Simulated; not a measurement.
# YAs, PBE: a self-consistent calculation at fixed positions

Program: an electronic-structure code (development build), plane waves with its own PAW datasets. The cell is a known structure type with other elements put in, at an estimated volume. It was generated, and needn't be a real material.

## Input

Lengths are in Å, energies in eV and positions fractional. Keys for the starting density, mixing and convergence are left out.

```yaml
crystal:
  lattice:
    - [0.0, 3.051834, 3.051834]
    - [3.051834, 0.0, 3.051834]
    - [3.051834, 3.051834, 0.0]
  atoms:
    - { symbol: "Y", position: [0.0, 0.0, 0.0] }
    - { symbol: As, position: [0.5, 0.5, 0.5] }
kpoints:
  mp_grid: { grid: [5, 5, 5], shift: [0.0, 0.0, 0.0] }
magnetization:
  spin_polarized: false
scf:
  occupations: { method: cold, width: 0.0132 }
  lower_state_search: "off"
hamiltonian:
  pseudopotentials: { kind: paw }
  xc: pbe
basis:
  ecutwfc: 420
```

## Result

- Free energy: -8707.7195 eV per cell, -4353.8597 eV per atom (its zero depends on the PAW datasets)
- Energy extrapolated to zero smearing: -8707.7194 eV per cell
- Valence electrons: 26
- k-points at the start of the run: 10
- Spin: not polarised

Electrons near each atom are the smooth valence density's integral over a sphere (radii in Å: Y 1.40, As 1.40). The spheres may overlap, only waves up to 11 Å⁻¹ are summed, and the values aren't ionic charges.

| Atom | Electrons |
|---|---|
| Y 1 | 8.70 |
| As 2 | 14.09 |

Long-wave Fourier components of the smooth valence density, as its integral over the cell times exp(-iG·r), in electrons:

| h k l | d, Å | Re | Im |
|---|---|---|---|
| 0 0 1 | 3.524 | -5.05 | 0.00 |
| 0 1 0 | 3.524 | -5.05 | 0.00 |
| 1 0 0 | 3.524 | -5.05 | 0.00 |
| 1 1 1 | 3.524 | -5.05 | 0.00 |
| 0 1 1 | 3.052 | 15.5 | 0.00 |
| 1 0 1 | 3.052 | 15.5 | 0.00 |
| 1 1 0 | 3.052 | 15.5 | 0.00 |
| 0 1 -1 | 2.158 | 10.9 | 0.00 |
| 1 0 -1 | 2.158 | 10.9 | 0.00 |
| 1 1 2 | 2.158 | 10.9 | 0.00 |
| 1 2 1 | 2.158 | 10.9 | 0.00 |
| 1 -1 0 | 2.158 | 10.9 | 0.00 |
| 2 1 1 | 2.158 | 10.9 | 0.00 |
| 0 1 2 | 1.840 | -4.06 | 0.00 |

This state isn't known to be the ground state.
